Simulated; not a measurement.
# Ga4Pb2Tm, PBE: a self-consistent calculation at fixed positions

Program: an electronic-structure code (development build), plane waves with its own PAW datasets. The cell is a known structure type with other elements put in, then strained and with its atoms displaced. It was generated, and needn't be a real material.

## Input

Lengths are in Å, energies in eV and positions fractional. Keys for the starting density, mixing and convergence are left out.

```yaml
crystal:
  lattice:
    - [-0.019338, 0.000265, 5.712512]
    - [3.46289, -3.479747, 2.84424]
    - [3.4965, 3.494019, -2.867947]
  atoms:
    - { symbol: Ga, position: [0.306044, 0.991469, 0.58935] }
    - { symbol: Ga, position: [0.297442, 0.421285, 0.99261] }
    - { symbol: Ga, position: [0.684829, 0.99478, 0.402553] }
    - { symbol: Ga, position: [0.754658, 0.584909, 0.071228] }
    - { symbol: Pb, position: [0.718017, 0.501281, 0.491028] }
    - { symbol: Pb, position: [0.219905, 0.505921, 0.518486] }
    - { symbol: Tm, position: [0.031774, 0.94117, 0.008297] }
kpoints:
  mp_grid: { grid: [4, 4, 4], shift: [0.0, 0.5, 0.0] }
magnetization:
  spin_polarized: false
scf:
  occupations: { method: fermi_dirac }
  lower_state_search: "off"
hamiltonian:
  pseudopotentials: { kind: paw }
  xc: pbe
basis:
  ecutwfc: 420
```

## Result

- Free energy: -51853.1597 eV per cell, -7407.5942 eV per atom (its zero depends on the PAW datasets)
- Energy extrapolated to zero smearing: -51852.9592 eV per cell
- Valence electrons: 103
- k-points at the start of the run: 32
- Spin: not polarised

Electrons near each atom are the smooth valence density's integral over a sphere (radii in Å: Ga 1.40, Pb 1.40, Tm 1.40). The spheres may overlap, only waves up to 11 Å⁻¹ are summed, and the values aren't ionic charges.

| Atom | Electrons |
|---|---|
| Ga 1 | 12.04 |
| Ga 2 | 12.17 |
| Ga 3 | 12.10 |
| Ga 4 | 12.20 |
| Pb 5 | 12.33 |
| Pb 6 | 12.38 |
| Tm 7 | 20.97 |

Long-wave Fourier components of the smooth valence density, as its integral over the cell times exp(-iG·r), in electrons:

| h k l | d, Å | Re | Im |
|---|---|---|---|
| 0 0 1 | 4.936 | 0.61 | -5.16 |
| 0 1 0 | 4.916 | -0.51 | 8.89 |
| 1 0 -1 | 4.430 | 4.62 | -3.47 |
| 1 0 0 | 4.419 | 7.47 | -3.53 |
| 1 1 -1 | 4.419 | 12.2 | 4.16 |
| 1 1 0 | 4.401 | 3.32 | 4.16 |
| 0 1 -1 | 3.487 | -2.15 | 3.48 |
| 0 1 1 | 3.480 | 2.97 | 6.43 |
| 2 1 -1 | 2.856 | 37.2 | -6.41 |
| 1 0 -2 | 2.744 | 19.4 | -3.54 |
| 1 1 -2 | 2.743 | 26.7 | 4.30 |
| 1 -1 -1 | 2.737 | 24.2 | -6.19 |
| 1 -1 0 | 2.737 | 16.1 | -9.48 |
| 1 0 1 | 2.737 | 31.6 | -3.47 |

This state isn't known to be the ground state.
